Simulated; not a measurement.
# SbNiFe, a composed functional: a self-consistent calculation at fixed positions

Program: an electronic-structure code (development build), plane waves with its own PAW datasets. The cell is a known structure type with other elements put in, at an estimated volume. It was generated, and needn't be a real material.

## Input

Lengths are in Å, energies in eV and positions fractional. Keys for the starting density, mixing and convergence are left out.

```yaml
crystal:
  lattice:
    - [0.0, 2.995655, 2.995655]
    - [2.995655, 0.0, 2.995655]
    - [2.995655, 2.995655, 0.0]
  atoms:
    - { symbol: Sb, position: [0.0, 0.0, 0.0] }
    - { symbol: Ni, position: [0.25, 0.25, 0.25], spin: 2.0 }
    - { symbol: Fe, position: [0.5, 0.5, 0.5], spin: 4.0 }
kpoints:
  mp_grid: { grid: [5, 5, 5], shift: [0, 0, 0] }
magnetization:
  spin_polarized: true
scf:
  occupations: { method: gaussian, width: 0.0569 }
hamiltonian:
  pseudopotentials: { kind: paw }
  xc:
    exchange: hjs_pbesol
    correlation: pbesol
    exx: { coeff: 0.22, omega: 0.157 }
basis:
  ecutwfc: 420
```

## Result

- Free energy: -16697.9092 eV per cell, -5565.9697 eV per atom (its zero depends on the PAW datasets)
- Energy extrapolated to zero smearing: -16697.9088 eV per cell
- Valence electrons: 49
- k-points at the start of the run: 10
- Spin: collinear
- Total spin moment of the cell: about 4.1 μB

Electrons near each atom are the smooth valence density's integral over a sphere (radii in Å: Sb 1.40, Ni 1.38, Fe 1.40). The spheres may overlap, only waves up to 11 Å⁻¹ are summed, and the values aren't ionic charges. The spin moments are the program's own, from other spheres that don't overlap.

| Atom | Electrons | Spin moment, μB |
|---|---|---|
| Sb 1 | 13.25 | 0.02 |
| Ni 2 | 17.97 | 0.54 |
| Fe 3 | 15.18 | 3.48 |

Long-wave Fourier components of the smooth valence density, as the integral over the cell of the density times exp(-iG·r), in electrons:

| h k l | d, Å | Re | Im |
|---|---|---|---|
| 0 0 1 | 3.459 | -2.29 | -14.5 |
| 0 1 0 | 3.459 | -2.30 | -14.5 |
| 1 0 0 | 3.459 | -2.25 | -14.6 |
| 1 1 1 | 3.459 | -2.30 | 14.5 |
| 0 1 1 | 2.996 | 6.47 | -0.02 |
| 1 0 1 | 2.996 | 6.46 | 0.02 |
| 1 1 0 | 2.996 | 6.47 | 0.02 |
| 0 1 -1 | 2.118 | 26.1 | 0.00 |
| 1 0 -1 | 2.118 | 26.0 | -0.01 |
| 1 1 2 | 2.118 | 26.1 | 0.00 |
| 1 2 1 | 2.118 | 26.1 | 0.00 |
| 1 -1 0 | 2.118 | 26.0 | -0.01 |
| 2 1 1 | 2.118 | 26.0 | -0.01 |
| 0 1 2 | 1.806 | -2.43 | 9.51 |

This state isn't known to be the ground state.
